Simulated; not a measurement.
# TbSr15S16, r2SCAN: a self-consistent calculation at fixed positions

Program: an electronic-structure code (development build), plane waves with its own PAW datasets. The cell is a crystal's, with a point defect. It was generated, and needn't be a real material.

## Input

Lengths are in Å, energies in eV and positions fractional. Keys for the starting density, mixing and convergence are left out.

```yaml
crystal:
  lattice:
    - [-6.06455044, 6.06455044, 6.06455044]
    - [6.06455044, -6.06455044, 6.06455044]
    - [6.06455044, 6.06455044, -6.06455044]
  atoms:
    - { symbol: Tb, position: [0.0, 0.0, 0.0], spin: 7.0 }
    - { symbol: Sr, position: [0.0, 0.25, 0.75] }
    - { symbol: Sr, position: [0.0, 0.5, 0.5] }
    - { symbol: Sr, position: [0.0, 0.75, 0.25] }
    - { symbol: Sr, position: [0.25, 0.0, 0.75] }
    - { symbol: Sr, position: [0.25, 0.25, 0.5] }
    - { symbol: Sr, position: [0.25, 0.5, 0.25] }
    - { symbol: Sr, position: [0.25, 0.75, 0.0] }
    - { symbol: Sr, position: [0.5, 0.0, 0.5] }
    - { symbol: Sr, position: [0.5, 0.25, 0.25] }
    - { symbol: Sr, position: [0.5, 0.5, 0.0] }
    - { symbol: Sr, position: [0.5, 0.75, 0.75] }
    - { symbol: Sr, position: [0.75, 0.0, 0.25] }
    - { symbol: Sr, position: [0.75, 0.25, 0.0] }
    - { symbol: Sr, position: [0.75, 0.5, 0.75] }
    - { symbol: Sr, position: [0.75, 0.75, 0.5] }
    - { symbol: S, position: [0.5, 0.5, 0.5] }
    - { symbol: S, position: [0.5, 0.75, 0.25] }
    - { symbol: S, position: [0.5, 0.0, 0.0] }
    - { symbol: S, position: [0.5, 0.25, 0.75] }
    - { symbol: S, position: [0.75, 0.5, 0.25] }
    - { symbol: S, position: [0.75, 0.75, 0.0] }
    - { symbol: S, position: [0.75, 0.0, 0.75] }
    - { symbol: S, position: [0.75, 0.25, 0.5] }
    - { symbol: S, position: [0.0, 0.5, 0.0] }
    - { symbol: S, position: [0.0, 0.75, 0.75] }
    - { symbol: S, position: [0.0, 0.0, 0.5] }
    - { symbol: S, position: [0.0, 0.25, 0.25] }
    - { symbol: S, position: [0.25, 0.5, 0.75] }
    - { symbol: S, position: [0.25, 0.75, 0.5] }
    - { symbol: S, position: [0.25, 0.0, 0.25] }
    - { symbol: S, position: [0.25, 0.25, 0.0] }
kpoints:
  mp_grid: { grid: [2, 2, 2], shift: [0.0, 0.0, 0.0] }
magnetization:
  spin_polarized: true
scf:
  occupations: { method: fermi_dirac }
hamiltonian:
  pseudopotentials: { kind: paw }
  xc: r2scan
basis:
  ecutwfc: 500
total_charge: 2
```

## Result

- Free energy: -77868.1433 eV per cell, -2433.3795 eV per atom (its zero depends on the PAW datasets)
- Energy extrapolated to zero smearing: -77868.0062 eV per cell
- Valence electrons: 263
- k-points at the start of the run: 3
- Spin: collinear

Electrons near each atom are the smooth valence density's integral over a sphere (radii in Å: Tb 1.40, Sr 1.40, S 1.32). The spheres may overlap, only waves up to 11 Å⁻¹ are summed, and the values aren't ionic charges. The spin moments are the program's own, from other spheres that don't overlap.

| Atom | Electrons | Spin moment, μB |
|---|---|---|
| Tb 1 | 16.39 | 5.96 |
| Sr 2 | 8.00 | 0.00 |
| Sr 3 | 7.99 | 0.00 |
| Sr 4 | 8.00 | 0.00 |
| Sr 5 | 8.00 | 0.00 |
| Sr 6 | 8.00 | 0.00 |
| Sr 7 | 8.00 | 0.00 |
| Sr 8 | 8.00 | 0.00 |
| Sr 9 | 7.99 | 0.00 |
| Sr 10 | 8.00 | 0.00 |
| Sr 11 | 7.99 | 0.00 |
| Sr 12 | 8.00 | 0.00 |
| Sr 13 | 8.00 | 0.00 |
| Sr 14 | 8.00 | 0.00 |
| Sr 15 | 8.00 | 0.00 |
| Sr 16 | 8.00 | 0.00 |
| S 17 | 5.34 | 0.00 |
| S 18 | 5.34 | 0.00 |
| S 19 | 5.34 | 0.00 |
| S 20 | 5.34 | 0.00 |
| S 21 | 5.34 | 0.00 |
| S 22 | 5.34 | -0.01 |
| S 23 | 5.34 | -0.01 |
| S 24 | 5.34 | 0.00 |
| S 25 | 5.34 | 0.00 |
| S 26 | 5.34 | -0.01 |
| S 27 | 5.34 | 0.00 |
| S 28 | 5.34 | -0.01 |
| S 29 | 5.34 | 0.00 |
| S 30 | 5.34 | 0.00 |
| S 31 | 5.34 | -0.01 |
| S 32 | 5.34 | -0.01 |

Long-wave Fourier components of the smooth valence density, as its integral over the cell times exp(-iG·r), in electrons:

| h k l | d, Å | Re | Im |
|---|---|---|---|
| 0 0 1 | 8.577 | 8.55 | 0.00 |
| 0 1 0 | 8.577 | 8.55 | 0.00 |
| 0 1 -1 | 8.577 | 8.55 | 0.00 |
| 1 0 0 | 8.577 | 8.55 | 0.00 |
| 1 0 -1 | 8.577 | 8.55 | 0.00 |
| 1 -1 0 | 8.577 | 8.55 | 0.00 |
| 1 1 -1 | 6.065 | 8.15 | 0.00 |
| 1 -1 1 | 6.065 | 8.15 | 0.00 |
| 1 -1 -1 | 6.065 | 8.15 | 0.00 |
| 0 1 1 | 4.952 | 8.04 | 0.00 |
| 0 1 -2 | 4.952 | 8.04 | 0.00 |
| 0 2 -1 | 4.952 | 8.04 | 0.00 |
| 1 0 1 | 4.952 | 8.04 | 0.00 |
| 1 0 -2 | 4.952 | 8.04 | 0.00 |

This state isn't known to be the ground state. An open f shell has many self-consistent states, and a run often ends in a higher one.
